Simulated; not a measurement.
# BrCu, a composed functional: a self-consistent calculation at fixed positions

Program: an electronic-structure code (development build), plane waves with its own PAW datasets. The cell is a known structure type with other elements put in, then strained and with its atoms displaced. It was generated, and needn't be a real material.

## Input

Lengths are in Å, energies in eV and positions fractional. Keys for the starting density, mixing and convergence are left out.

```yaml
crystal:
  lattice:
    - [-0.0713, 2.678943, 2.740567]
    - [2.814591, -0.148334, 2.817601]
    - [2.694083, 2.635469, -0.027826]
  atoms:
    - { symbol: Br, position: [0.373411, 0.484077, 0.621884] }
    - { symbol: Cu, position: [0.052923, 0.020987, 0.929187] }
kpoints:
  mp_grid: { grid: [6, 5, 6], shift: [0.5, 0.0, 0.5] }
magnetization:
  spin_polarized: false
scf:
  occupations: { method: fermi_dirac }
  lower_state_search: "off"
hamiltonian:
  pseudopotentials: { kind: paw }
  xc: { exchange: r2scan, correlation: pbe }
basis:
  ecutwfc: 500
```

## Result

- Free energy: -9423.3279 eV per cell, -4711.6639 eV per atom (its zero depends on the PAW datasets)
- Energy extrapolated to zero smearing: -9423.3279 eV per cell
- Valence electrons: 26
- k-points at the start of the run: 90
- Spin: not polarised

Electrons near each atom are the smooth valence density's integral over a sphere (radii in Å: Br 1.40, Cu 1.40). The spheres may overlap, only waves up to 11 Å⁻¹ are summed, and the values aren't ionic charges.

| Atom | Electrons |
|---|---|
| Br 1 | 6.25 |
| Cu 2 | 18.39 |

Long-wave Fourier components of the smooth valence density, as the integral over the cell of the density times exp(-iG·r), in electrons:

| h k l | d, Å | Re | Im |
|---|---|---|---|
| 0 1 0 | 3.333 | 11.7 | -2.37 |
| 1 0 0 | 3.212 | 12.0 | -7.26 |
| 0 0 1 | 3.145 | 11.2 | 8.62 |
| 1 1 1 | 3.101 | 11.8 | -0.70 |
| 1 1 0 | 2.791 | 14.2 | -4.49 |
| 0 1 1 | 2.785 | 15.3 | 2.88 |
| 1 0 1 | 2.725 | 16.2 | 1.64 |
| 1 -1 0 | 2.018 | 12.0 | -1.83 |
| 0 1 -1 | 1.987 | 10.1 | -5.75 |
| 1 2 1 | 1.987 | 12.1 | -1.59 |
| 1 0 -1 | 1.956 | 8.07 | -7.34 |
| 2 1 1 | 1.915 | 10.8 | -3.42 |
| 1 1 2 | 1.884 | 10.4 | 4.26 |
| 0 2 1 | 1.723 | 9.82 | 1.88 |

This state isn't known to be the ground state.
